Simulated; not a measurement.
# Te4Cu2Ag2S4Yb2Na2, PBE: a self-consistent calculation at fixed positions

Program: an electronic-structure code (development build), plane waves with its own PAW datasets. The cell is a stack of two films. It was generated, and needn't be a real material.

## Input

Lengths are in Å, energies in eV and positions fractional. Keys for the starting density, mixing and convergence are left out.

```yaml
crystal:
  lattice:
    - [3.514407, 0.003436, -0.019567]
    - [-0.0068, -6.862266, -0.028318]
    - [-0.082122, 0.06005, 14.599712]
  atoms:
    - { symbol: Te, position: [0.496411, 0.099389, 0.067544] }
    - { symbol: Te, position: [0.609187, 0.113703, 0.323187] }
    - { symbol: Cu, position: [0.527307, 0.861409, 0.184477] }
    - { symbol: Cu, position: [0.499221, 0.870849, 0.414332] }
    - { symbol: Ag, position: [0.070407, 0.789847, 0.071914] }
    - { symbol: Ag, position: [0.056331, 0.779214, 0.292643] }
    - { symbol: Te, position: [0.032955, 0.537617, 0.192562] }
    - { symbol: Te, position: [0.018932, 0.521961, 0.423118] }
    - { symbol: S, position: [0.74482, 0.156918, 0.679055] }
    - { symbol: S, position: [0.205921, 0.974701, 0.935775] }
    - { symbol: S, position: [0.326218, 0.557236, 0.707999] }
    - { symbol: S, position: [0.78975, 0.424609, 0.934637] }
    - { symbol: Yb, position: [0.756692, 0.440884, 0.580634] }
    - { symbol: Yb, position: [0.317137, 0.295208, 0.803433] }
    - { symbol: Na, position: [0.274009, 0.906394, 0.561499] }
    - { symbol: Na, position: [0.790623, 0.765255, 0.830585] }
kpoints:
  mp_grid: { grid: [5, 3, 2], shift: [0.0, 0.5, 0.0] }
magnetization:
  spin_polarized: false
scf:
  occupations: { method: fermi_dirac }
  lower_state_search: "off"
hamiltonian:
  pseudopotentials: { kind: paw }
  xc: pbe
basis:
  ecutwfc: 420
```

## Result

- Free energy: -90523.3631 eV per cell, -5657.7102 eV per atom (its zero depends on the PAW datasets)
- Energy extrapolated to zero smearing: -90523.1377 eV per cell
- Valence electrons: 230
- k-points at the start of the run: 16
- Spin: not polarised

Electrons near each atom are the smooth valence density's integral over a sphere (radii in Å: Te 1.40, Cu 1.40, Ag 1.40, S 1.32, Yb 1.40, Na 1.40). The spheres may overlap, only waves up to 11 Å⁻¹ are summed, and the values aren't ionic charges.

| Atom | Electrons |
|---|---|
| Te 1 | 14.22 |
| Te 2 | 14.29 |
| Cu 3 | 19.15 |
| Cu 4 | 18.88 |
| Ag 5 | 18.45 |
| Ag 6 | 18.80 |
| Te 7 | 14.45 |
| Te 8 | 14.27 |
| S 9 | 5.48 |
| S 10 | 5.49 |
| S 11 | 5.59 |
| S 12 | 5.21 |
| Yb 13 | 22.36 |
| Yb 14 | 22.28 |
| Na 15 | 8.34 |
| Na 16 | 8.33 |

Long-wave Fourier components of the smooth valence density, as its integral over the cell times exp(-iG·r), in electrons:

| h k l | d, Å | Re | Im |
|---|---|---|---|
| 0 0 1 | 14.599 | -7.78 | -34.9 |
| 0 0 2 | 7.299 | -14.5 | -2.02 |
| 0 1 0 | 6.862 | 5.13 | 28.1 |
| 0 1 -1 | 6.230 | -32.0 | 31.4 |
| 0 1 1 | 6.191 | 72.0 | -30.0 |
| 0 1 -2 | 5.020 | -3.50 | -5.01 |
| 0 1 2 | 4.979 | 7.78 | 9.85 |
| 0 0 3 | 4.866 | -15.1 | -12.0 |
| 0 1 -3 | 3.985 | 15.9 | 11.9 |
| 0 1 3 | 3.954 | 19.8 | -22.8 |
| 0 0 4 | 3.650 | -19.5 | -31.4 |
| 1 0 0 | 3.514 | -8.79 | -3.32 |
| 0 2 0 | 3.431 | -3.85 | 41.9 |
| 1 0 -1 | 3.425 | 2.69 | -12.2 |

This state isn't known to be the ground state.
